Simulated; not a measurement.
# YRu2Si2, a composed functional: a self-consistent calculation at fixed positions

Program: an electronic-structure code (development build), plane waves with its own PAW datasets. The cell is a slab in vacuum. It was generated, and needn't be a real material.

## Input

Lengths are in Å, energies in eV and positions fractional. Keys for the starting density, mixing and convergence are left out.

```yaml
crystal:
  lattice:
    - [4.048451, 0.0, 0.0]
    - [2.269885, -7.829022, 0.0]
    - [0.0, 0.0, 19.17954671]
  atoms:
    - { symbol: "Y", position: [0.037348, 0.981528, 0.44318044] }
    - { symbol: Ru, position: [0.360968, 0.161364, 0.54552361] }
    - { symbol: Ru, position: [0.78789, 0.344304, 0.46435076] }
    - { symbol: Si, position: [0.602571, 0.843083, 0.55681956] }
    - { symbol: Si, position: [0.624907, 0.69203, 0.4597058] }
kpoints:
  mp_grid: { grid: [5, 3, 1], shift: [0.0, 0.0, 0.0] }
magnetization:
  spin_polarized: false
scf:
  occupations: { method: fermi_dirac }
  lower_state_search: "off"
hamiltonian:
  pseudopotentials: { kind: paw }
  xc: { exchange: rpbe, correlation: pbe }
efield:
  axis: 3
  dipole_correction: true
basis:
  ecutwfc: 420
```

## Result

- Free energy: -16898.2451 eV per cell, -3379.6490 eV per atom (its zero depends on the PAW datasets)
- Energy extrapolated to zero smearing: -16898.0782 eV per cell
- Valence electrons: 51
- k-points at the start of the run: 8
- Spin: not polarised

Electrons near each atom are the smooth valence density's integral over a sphere (radii in Å: Y 1.40, Ru 1.40, Si 1.40). The spheres may overlap, only waves up to 11 Å⁻¹ are summed, and the values aren't ionic charges.

| Atom | Electrons |
|---|---|
| Y 1 | 8.82 |
| Ru 2 | 14.72 |
| Ru 3 | 14.66 |
| Si 4 | 3.18 |
| Si 5 | 3.20 |

Long-wave Fourier components of the smooth valence density, as its integral over the cell times exp(-iG·r), in electrons:

| h k l | d, Å | Re | Im |
|---|---|---|---|
| 0 0 1 | 19.180 | -48.0 | -2.37 |
| 0 0 2 | 9.590 | 39.8 | 4.29 |
| 0 1 0 | 7.829 | 9.53 | -17.8 |
| 0 1 1 | 7.248 | -7.69 | 19.0 |
| 0 1 -1 | 7.248 | -9.57 | 15.4 |
| 0 0 3 | 6.393 | -28.6 | -5.47 |
| 0 1 2 | 6.065 | 4.46 | -18.8 |
| 0 1 -2 | 6.065 | 7.91 | -12.0 |
| 0 1 3 | 4.952 | -0.69 | 17.4 |
| 0 1 -3 | 4.952 | -5.06 | 7.97 |
| 0 0 4 | 4.795 | 16.6 | 5.87 |
| 0 1 4 | 4.089 | -2.72 | -14.8 |
| 0 1 -4 | 4.089 | 1.73 | -3.50 |
| 1 1 0 | 3.948 | 0.41 | -10.3 |

This state isn't known to be the ground state.
